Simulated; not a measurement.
# P2HgSe4, PBE: a self-consistent calculation at fixed positions

Program: an electronic-structure code (development build), plane waves with its own PAW datasets. The cell is a known structure type with other elements put in, at an estimated volume. It was generated, and needn't be a real material.

## Input

Lengths are in Å, energies in eV and positions fractional. Keys for the starting density, mixing and convergence are left out.

```yaml
crystal:
  lattice:
    - [0.0, 5.758668, 0.0]
    - [5.758668, 0.0, 0.0]
    - [2.879334, 2.879334, -5.417667]
  atoms:
    - { symbol: P, position: [0.75, 0.25, 0.5] }
    - { symbol: Hg, position: [0.0, 0.0, 0.0] }
    - { symbol: Se, position: [0.403, 0.413, 0.724] }
    - { symbol: Se, position: [0.587, 0.127, 0.276] }
    - { symbol: Se, position: [0.873, 0.863, 0.724] }
    - { symbol: Se, position: [0.137, 0.597, 0.276] }
    - { symbol: P, position: [0.5, 0.5, 0.0] }
kpoints:
  mp_grid: { grid: [4, 4, 4], shift: [0.0, 0.0, 0.0] }
magnetization:
  spin_polarized: false
scf:
  occupations: { method: fermi_dirac }
  lower_state_search: "off"
hamiltonian:
  pseudopotentials: { kind: paw }
  xc: pbe
basis:
  ecutwfc: 420
```

## Result

- Free energy: -37199.3322 eV per cell, -5314.1903 eV per atom (its zero depends on the PAW datasets)
- Energy extrapolated to zero smearing: -37199.2920 eV per cell
- Valence electrons: 94
- k-points at the start of the run: 14
- Spin: not polarised

Electrons near each atom are the smooth valence density's integral over a sphere (radii in Å: P 1.39, Hg 1.40, Se 1.40). The spheres may overlap, only waves up to 11 Å⁻¹ are summed, and the values aren't ionic charges.

| Atom | Electrons |
|---|---|
| P 1 | 4.42 |
| Hg 2 | 18.62 |
| Se 3 | 15.05 |
| Se 4 | 15.05 |
| Se 5 | 15.05 |
| Se 6 | 15.05 |
| P 7 | 4.46 |

Long-wave Fourier components of the smooth valence density, as its integral over the cell times exp(-iG·r), in electrons:

| h k l | d, Å | Re | Im |
|---|---|---|---|
| 0 0 1 | 5.418 | 7.90 | 0.00 |
| 0 1 0 | 5.085 | 8.84 | -2.03 |
| 0 1 1 | 5.085 | 8.84 | 2.03 |
| 1 0 0 | 5.085 | 8.84 | 2.03 |
| 1 0 1 | 5.085 | 8.84 | -2.03 |
| 1 1 1 | 4.072 | 15.9 | 0.00 |
| 1 -1 0 | 4.072 | 15.9 | 0.00 |
| 1 1 0 | 3.255 | 17.1 | 44.3 |
| 1 1 2 | 3.255 | 17.1 | -44.3 |
| 1 -1 1 | 3.255 | 17.1 | 44.3 |
| 1 -1 -1 | 3.255 | 17.1 | -44.3 |
| 0 1 2 | 3.060 | 15.7 | -2.34 |
| 0 1 -1 | 3.060 | 15.7 | 2.34 |
| 1 0 2 | 3.060 | 15.7 | 2.34 |

This state isn't known to be the ground state.
